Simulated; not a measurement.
# V2F6K2, PBE: a self-consistent calculation at fixed positions

Program: an electronic-structure code (development build), plane waves with its own PAW datasets. The cell matches entry 4344527 of the Crystallography Open Database, at 1.016 times its volume per atom.

## Input

Lengths are in Å, energies in eV and positions fractional. Keys for the starting density, mixing and convergence are left out.

```yaml
crystal:
  lattice:
    - [8.30465702, 0.0, 0.0]
    - [0.0, 4.15232851, 0.0]
    - [0.0, 0.0, 4.15232851]
  atoms:
    - { symbol: V, position: [0.25, 0.5, 0.5] }
    - { symbol: V, position: [0.75, 0.5, 0.5] }
    - { symbol: F, position: [0.25, 0.5, 0.0] }
    - { symbol: F, position: [0.75, 0.5, 0.0] }
    - { symbol: F, position: [0.0, 0.5, 0.5] }
    - { symbol: F, position: [0.5, 0.5, 0.5] }
    - { symbol: F, position: [0.25, 0.0, 0.5] }
    - { symbol: F, position: [0.75, 0.0, 0.5] }
    - { symbol: K, position: [0.0, 0.0, 0.0] }
    - { symbol: K, position: [0.5, 0.0, 0.0] }
kpoints:
  mp_grid: { grid: [2, 4, 4], shift: [0.5, 0.5, 0.5] }
magnetization:
  spin_polarized: true
scf:
  occupations: { method: fermi_dirac, width: 0.0813 }
hamiltonian:
  pseudopotentials: { kind: paw }
  xc: pbe
basis:
  ecutwfc: 420
```

## Result

- Free energy: -13760.2301 eV per cell, -1376.0230 eV per atom (its zero depends on the PAW datasets)
- Energy extrapolated to zero smearing: -13760.2299 eV per cell
- Valence electrons: 86
- k-points at the start of the run: 16 (the crystal's symmetry wasn't imposed)
- Spin: collinear
- Total spin moment of the cell: about 0.0 μB

Electrons near each atom are the smooth valence density's integral over a sphere (radii in Å: V 1.40, F 0.96, K 1.40). The spheres may overlap, only waves up to 11 Å⁻¹ are summed, and the values aren't ionic charges. The spin moments are the program's own, from other spheres that don't overlap.

| Atom | Electrons | Spin moment, μB |
|---|---|---|
| V 1 | 12.32 | -2.21 |
| V 2 | 12.32 | 2.21 |
| F 3 | 6.73 | -0.03 |
| F 4 | 6.73 | 0.03 |
| F 5 | 6.73 | 0.00 |
| F 6 | 6.73 | 0.00 |
| F 7 | 6.73 | -0.03 |
| F 8 | 6.73 | 0.03 |
| K 9 | 7.83 | 0.00 |
| K 10 | 7.83 | 0.00 |

Long-wave Fourier components of the smooth valence density, as its integral over the cell times exp(-iG·r), in electrons:

| h k l | d, Å | Re | Im |
|---|---|---|---|
| 0 0 1 | 4.152 | -19.7 | 0.00 |
| 0 1 0 | 4.152 | -19.7 | 0.00 |
| 2 0 0 | 4.152 | -19.7 | 0.00 |
| 0 1 1 | 2.936 | 15.5 | 0.00 |
| 0 1 -1 | 2.936 | 15.5 | 0.00 |
| 2 0 1 | 2.936 | 15.5 | 0.00 |
| 2 0 -1 | 2.936 | 15.5 | 0.00 |
| 2 1 0 | 2.936 | 15.5 | 0.00 |
| 2 -1 0 | 2.936 | 15.5 | 0.00 |
| 2 1 1 | 2.397 | 22.2 | 0.00 |
| 2 1 -1 | 2.397 | 22.2 | 0.00 |
| 2 -1 1 | 2.397 | 22.2 | 0.00 |
| 2 -1 -1 | 2.397 | 22.2 | 0.00 |
| 0 0 2 | 2.076 | 43.4 | 0.00 |

This state isn't known to be the ground state.
